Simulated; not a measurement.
# Au2Rb2I6, a composed functional: a self-consistent calculation at fixed positions

Program: an electronic-structure code (development build), plane waves with its own PAW datasets. The cell is disordered. It was generated, and needn't be a real material.

## Input

Lengths are in Å, energies in eV and positions fractional. Keys for the starting density, mixing and convergence are left out.

```yaml
crystal:
  lattice:
    - [6.748764, 0.185178, -0.59041]
    - [-0.541088, 7.681288, 0.099697]
    - [-0.044982, 0.544018, 8.039389]
  atoms:
    - { symbol: Au, position: [0.996955, 0.183853, 0.149636] }
    - { symbol: Au, position: [0.47478, 0.074249, 0.377849] }
    - { symbol: Rb, position: [0.128912, 0.625602, 0.941894] }
    - { symbol: Rb, position: [0.361847, 0.143643, 0.830002] }
    - { symbol: I, position: [0.843269, 0.237901, 0.647397] }
    - { symbol: I, position: [0.686997, 0.84879, 0.127396] }
    - { symbol: I, position: [0.047106, 0.927185, 0.485965] }
    - { symbol: I, position: [0.667016, 0.790016, 0.690826] }
    - { symbol: I, position: [0.621683, 0.427586, 0.151865] }
    - { symbol: I, position: [0.018996, 0.528449, 0.388926] }
kpoints:
  mp_grid: { grid: [3, 3, 3], shift: [0.0, 0.5, 0.0] }
magnetization:
  spin_polarized: false
scf:
  occupations: { method: fermi_dirac }
  lower_state_search: "off"
hamiltonian:
  pseudopotentials: { kind: paw }
  xc: { exchange: r2scan, correlation: pbe }
basis:
  ecutwfc: 500
```

## Result

- Free energy: -78045.1184 eV per cell, -7804.5118 eV per atom (its zero depends on the PAW datasets)
- Energy extrapolated to zero smearing: -78045.0228 eV per cell
- Valence electrons: 158
- k-points at the start of the run: 14
- Spin: not polarised

Electrons near each atom are the smooth valence density's integral over a sphere (radii in Å: Au 1.40, Rb 1.40, I 1.40). The spheres may overlap, only waves up to 11 Å⁻¹ are summed, and the values aren't ionic charges.

| Atom | Electrons |
|---|---|
| Au 1 | 17.56 |
| Au 2 | 17.53 |
| Rb 3 | 7.45 |
| Rb 4 | 7.46 |
| I 5 | 15.03 |
| I 6 | 15.03 |
| I 7 | 14.95 |
| I 8 | 15.06 |
| I 9 | 15.03 |
| I 10 | 14.99 |

Long-wave Fourier components of the smooth valence density, as the integral over the cell of the density times exp(-iG·r), in electrons:

| h k l | d, Å | Re | Im |
|---|---|---|---|
| 0 0 1 | 8.001 | -14.1 | -25.3 |
| 0 1 0 | 7.671 | 20.8 | -9.46 |
| 1 0 0 | 6.745 | 13.8 | 30.8 |
| 0 1 1 | 5.763 | -25.2 | 1.36 |
| 1 0 -1 | 5.395 | -12.4 | 6.21 |
| 0 1 -1 | 5.335 | -4.06 | -5.08 |
| 1 -1 0 | 5.160 | -4.55 | 5.97 |
| 1 1 0 | 4.975 | -15.9 | -8.21 |
| 1 0 1 | 4.948 | -13.0 | 1.56 |
| 1 -1 -1 | 4.592 | 26.4 | 11.9 |
| 1 1 -1 | 4.253 | 4.21 | -8.59 |
| 1 1 1 | 4.198 | 3.95 | -2.76 |
| 1 -1 1 | 4.119 | 9.47 | 15.4 |
| 0 0 2 | 4.000 | -5.49 | -21.1 |

This state isn't known to be the ground state.
